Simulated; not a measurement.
# Ir2Sn8Li2, PBE: a self-consistent calculation at fixed positions

Program: an electronic-structure code (development build), plane waves with its own PAW datasets. The cell matches entry 1536693 of the Crystallography Open Database, at 1.003 times its volume per atom.

## Input

Lengths are in Å, energies in eV and positions fractional. Keys for the starting density, mixing and convergence are left out.

```yaml
crystal:
  lattice:
    - [0.0, 6.579997, 0.0]
    - [6.579997, 0.0, 0.0]
    - [3.289999, 3.289999, -5.657673]
  atoms:
    - { symbol: Ir, position: [0.25, 0.25, 0.5] }
    - { symbol: Ir, position: [0.75, 0.75, 0.5] }
    - { symbol: Sn, position: [0.70742, 0.5237, 0.26888] }
    - { symbol: Sn, position: [0.5237, 0.0237, 0.26888] }
    - { symbol: Sn, position: [0.0237, 0.20742, 0.26888] }
    - { symbol: Sn, position: [0.20742, 0.70742, 0.26888] }
    - { symbol: Sn, position: [0.79258, 0.29258, 0.73112] }
    - { symbol: Sn, position: [0.9763, 0.79258, 0.73112] }
    - { symbol: Sn, position: [0.4763, 0.9763, 0.73112] }
    - { symbol: Sn, position: [0.29258, 0.4763, 0.73112] }
    - { symbol: Li, position: [0.0, 0.0, 0.0] }
    - { symbol: Li, position: [0.5, 0.5, 0.0] }
kpoints:
  mp_grid: { grid: [3, 3, 3], shift: [0.0, 0.0, 0.5] }
magnetization:
  spin_polarized: false
scf:
  occupations: { method: fermi_dirac }
  lower_state_search: "off"
hamiltonian:
  pseudopotentials: { kind: paw }
  xc: pbe
basis:
  ecutwfc: 420
```

## Result

- Free energy: -72477.0446 eV per cell, -6039.7537 eV per atom (its zero depends on the PAW datasets)
- Energy extrapolated to zero smearing: -72477.0124 eV per cell
- Valence electrons: 152
- k-points at the start of the run: 6
- Spin: not polarised

Electrons near each atom are the smooth valence density's integral over a sphere (radii in Å: Ir 1.40, Sn 1.40, Li 1.40). The spheres may overlap, only waves up to 11 Å⁻¹ are summed, and the values aren't ionic charges.

| Atom | Electrons |
|---|---|
| Ir 1 | 16.02 |
| Ir 2 | 16.02 |
| Sn 3 | 12.31 |
| Sn 4 | 12.31 |
| Sn 5 | 12.31 |
| Sn 6 | 12.31 |
| Sn 7 | 12.31 |
| Sn 8 | 12.31 |
| Sn 9 | 12.31 |
| Sn 10 | 12.31 |
| Li 11 | 2.88 |
| Li 12 | 2.88 |

Long-wave Fourier components of the smooth valence density, as its integral over the cell times exp(-iG·r), in electrons:

| h k l | d, Å | Re | Im |
|---|---|---|---|
| 0 0 1 | 5.658 | -35.1 | 0.00 |
| 1 -1 0 | 4.653 | 5.84 | 0.00 |
| 1 1 1 | 4.653 | 5.84 | 0.00 |
| 1 1 2 | 3.594 | -16.6 | 0.00 |
| 1 -1 1 | 3.594 | -16.6 | 0.00 |
| 1 -1 -1 | 3.594 | -16.6 | 0.00 |
| 1 1 0 | 3.594 | -16.6 | 0.00 |
| 0 2 1 | 3.290 | -2.61 | 0.00 |
| 2 0 1 | 3.290 | -2.61 | 0.00 |
| 1 2 1 | 2.848 | 31.7 | 0.00 |
| 1 2 2 | 2.848 | 31.7 | 0.00 |
| 1 -2 0 | 2.848 | -31.7 | 0.00 |
| 1 -2 -1 | 2.848 | -31.7 | 0.00 |
| 2 1 1 | 2.848 | -31.7 | 0.00 |

This state isn't known to be the ground state.
